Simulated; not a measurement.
# O6Br2Cd2Bi2Hg2S2, PBEsol: a self-consistent calculation at fixed positions

Program: an electronic-structure code (development build), plane waves with its own PAW datasets. The cell is a stack of two films. It was generated, and needn't be a real material.

## Input

Lengths are in Å, energies in eV and positions fractional. Keys for the starting density, mixing and convergence are left out.

```yaml
crystal:
  lattice:
    - [6.46363, -0.000684, -0.009176]
    - [0.000428, -4.040861, -0.004839]
    - [-0.017297, 0.014583, 12.178151]
  atoms:
    - { symbol: O, position: [0.687119, 0.835145, 0.34972] }
    - { symbol: O, position: [0.597107, 0.355522, 0.516041] }
    - { symbol: O, position: [0.867795, 0.905668, 0.073373] }
    - { symbol: O, position: [0.674553, 0.317644, 0.188728] }
    - { symbol: Br, position: [0.229482, 0.363208, 0.326785] }
    - { symbol: Br, position: [0.079967, 0.869562, 0.540079] }
    - { symbol: Cd, position: [0.838734, 0.399205, 0.374465] }
    - { symbol: Cd, position: [0.458241, 0.91055, 0.492005] }
    - { symbol: Bi, position: [0.574661, 0.860129, 0.188646] }
    - { symbol: Bi, position: [0.989212, 0.354037, 0.073373] }
    - { symbol: Hg, position: [0.146408, 0.210513, 0.729893] }
    - { symbol: Hg, position: [0.741139, 0.682334, 0.887563] }
    - { symbol: S, position: [0.56397, 0.224868, 0.725424] }
    - { symbol: S, position: [0.296437, 0.707257, 0.884612] }
    - { symbol: O, position: [0.941268, 0.235084, 0.866388] }
    - { symbol: O, position: [0.932548, 0.734525, 0.720453] }
kpoints:
  mp_grid: { grid: [3, 5, 2], shift: [0.0, 0.0, 0.0] }
magnetization:
  spin_polarized: false
scf:
  occupations: { method: fermi_dirac, width: 0.0281 }
  lower_state_search: "off"
hamiltonian:
  pseudopotentials: { kind: paw }
  xc: pbesol
basis:
  ecutwfc: 420
```

## Result

- Free energy: -78783.7218 eV per cell, -4923.9826 eV per atom (its zero depends on the PAW datasets)
- Energy extrapolated to zero smearing: -78783.7067 eV per cell
- Valence electrons: 172
- k-points at the start of the run: 16
- Spin: not polarised

Electrons near each atom are the smooth valence density's integral over a sphere (radii in Å: O 0.95, Br 1.40, Cd 1.40, Bi 1.40, Hg 1.40, S 1.32). The spheres may overlap, only waves up to 11 Å⁻¹ are summed, and the values aren't ionic charges.

| Atom | Electrons |
|---|---|
| O 1 | 5.65 |
| O 2 | 5.47 |
| O 3 | 5.68 |
| O 4 | 5.72 |
| Br 5 | 6.07 |
| Br 6 | 6.05 |
| Cd 7 | 18.76 |
| Cd 8 | 18.81 |
| Bi 9 | 13.00 |
| Bi 10 | 12.78 |
| Hg 11 | 18.51 |
| Hg 12 | 18.43 |
| S 13 | 4.81 |
| S 14 | 4.92 |
| O 15 | 5.45 |
| O 16 | 5.33 |

Long-wave Fourier components of the smooth valence density, as its integral over the cell times exp(-iG·r), in electrons:

| h k l | d, Å | Re | Im |
|---|---|---|---|
| 0 0 1 | 12.178 | -7.80 | 0.65 |
| 1 0 0 | 6.464 | 7.75 | 31.5 |
| 0 0 2 | 6.089 | -3.07 | 18.8 |
| 1 0 -1 | 5.716 | -1.28 | -1.56 |
| 1 0 1 | 5.703 | 42.2 | 28.0 |
| 1 0 -2 | 4.438 | 9.82 | 2.82 |
| 1 0 2 | 4.426 | -29.8 | 5.61 |
| 0 0 3 | 4.059 | -18.5 | -21.4 |
| 0 1 0 | 4.041 | -0.44 | -3.60 |
| 0 1 -1 | 3.838 | -9.87 | 0.71 |
| 0 1 1 | 3.833 | -9.23 | 11.0 |
| 1 0 -3 | 3.442 | 39.4 | 21.1 |
| 1 0 3 | 3.433 | 25.8 | -29.5 |
| 1 1 0 | 3.427 | -33.1 | -40.4 |

This state isn't known to be the ground state.
